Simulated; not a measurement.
# Ir4Ge8Ce4, PBE: a self-consistent calculation at fixed positions

Program: an electronic-structure code (development build), plane waves with its own PAW datasets. The cell is a known structure type with other elements put in, then strained and with its atoms displaced. It was generated, and needn't be a real material.

## Input

Lengths are in Å, energies in eV and positions fractional. Keys for the starting density, mixing and convergence are left out.

```yaml
crystal:
  lattice:
    - [-0.000892, -0.021998, 8.771365]
    - [4.246934, 0.006573, -0.000431]
    - [2.136216, 7.829736, -4.405798]
  atoms:
    - { symbol: Ir, position: [0.406395, 0.336794, 0.302159] }
    - { symbol: Ir, position: [0.101133, 0.66284, 0.706929] }
    - { symbol: Ir, position: [0.606936, 0.623868, 0.707825] }
    - { symbol: Ir, position: [0.891903, 0.355431, 0.300749] }
    - { symbol: Ge, position: [0.623566, 0.187727, 0.571696] }
    - { symbol: Ge, position: [0.040339, 0.915265, 0.413238] }
    - { symbol: Ge, position: [0.360028, 0.876612, 0.383391] }
    - { symbol: Ge, position: [0.942694, 0.172299, 0.557884] }
    - { symbol: Ge, position: [0.597678, 0.379307, 0.139538] }
    - { symbol: Ge, position: [0.380723, 0.529133, 0.868264] }
    - { symbol: Ce, position: [0.248115, 0.017938, 0.005836] }
    - { symbol: Ce, position: [0.693015, 0.995588, 0.974077] }
    - { symbol: Ge, position: [0.018457, 0.461053, 0.142861] }
    - { symbol: Ge, position: [0.909972, 0.606941, 0.828775] }
    - { symbol: Ce, position: [0.713811, 0.838608, 0.43319] }
    - { symbol: Ce, position: [0.275065, 0.243402, 0.570298] }
kpoints:
  mp_grid: { grid: [3, 5, 3], shift: [0.0, 0.5, 0.5] }
magnetization:
  spin_polarized: false
scf:
  occupations: { method: fermi_dirac }
  lower_state_search: "off"
hamiltonian:
  pseudopotentials: { kind: paw }
  xc: pbe
basis:
  ecutwfc: 420
```

## Result

- Free energy: -108403.2018 eV per cell, -6775.2001 eV per atom (its zero depends on the PAW datasets)
- Energy extrapolated to zero smearing: -108402.9231 eV per cell
- Valence electrons: 228
- k-points at the start of the run: 23
- Spin: not polarised

Electrons near each atom are the smooth valence density's integral over a sphere (radii in Å: Ir 1.40, Ge 1.40, Ce 1.40). The spheres may overlap, only waves up to 11 Å⁻¹ are summed, and the values aren't ionic charges.

| Atom | Electrons |
|---|---|
| Ir 1 | 16.63 |
| Ir 2 | 16.55 |
| Ir 3 | 16.23 |
| Ir 4 | 17.13 |
| Ge 5 | 13.79 |
| Ge 6 | 14.29 |
| Ge 7 | 13.92 |
| Ge 8 | 14.21 |
| Ge 9 | 13.62 |
| Ge 10 | 13.74 |
| Ce 11 | 9.37 |
| Ce 12 | 9.40 |
| Ge 13 | 13.28 |
| Ge 14 | 13.31 |
| Ce 15 | 9.81 |
| Ce 16 | 9.59 |

Long-wave Fourier components of the smooth valence density, as its integral over the cell times exp(-iG·r), in electrons:

| h k l | d, Å | Re | Im |
|---|---|---|---|
| 0 0 1 | 7.815 | -29.9 | -2.32 |
| 1 0 -1 | 7.666 | -5.37 | -2.97 |
| 1 0 0 | 7.633 | 3.09 | 5.36 |
| 1 0 -2 | 4.489 | -16.2 | 2.70 |
| 1 0 1 | 4.470 | -9.19 | -1.12 |
| 2 0 -1 | 4.386 | -33.1 | 7.70 |
| 0 1 1 | 4.102 | -61.0 | -2.08 |
| 0 1 0 | 4.095 | -23.7 | -11.0 |
| 0 0 2 | 3.908 | -9.38 | 7.15 |
| 2 0 -2 | 3.833 | 37.1 | -1.66 |
| 1 -1 -1 | 3.823 | 3.03 | -13.5 |
| 1 1 0 | 3.822 | 8.67 | 4.75 |
| 2 0 0 | 3.816 | 25.9 | 4.08 |
| 1 -1 -2 | 3.441 | 7.18 | 2.14 |

This state isn't known to be the ground state.
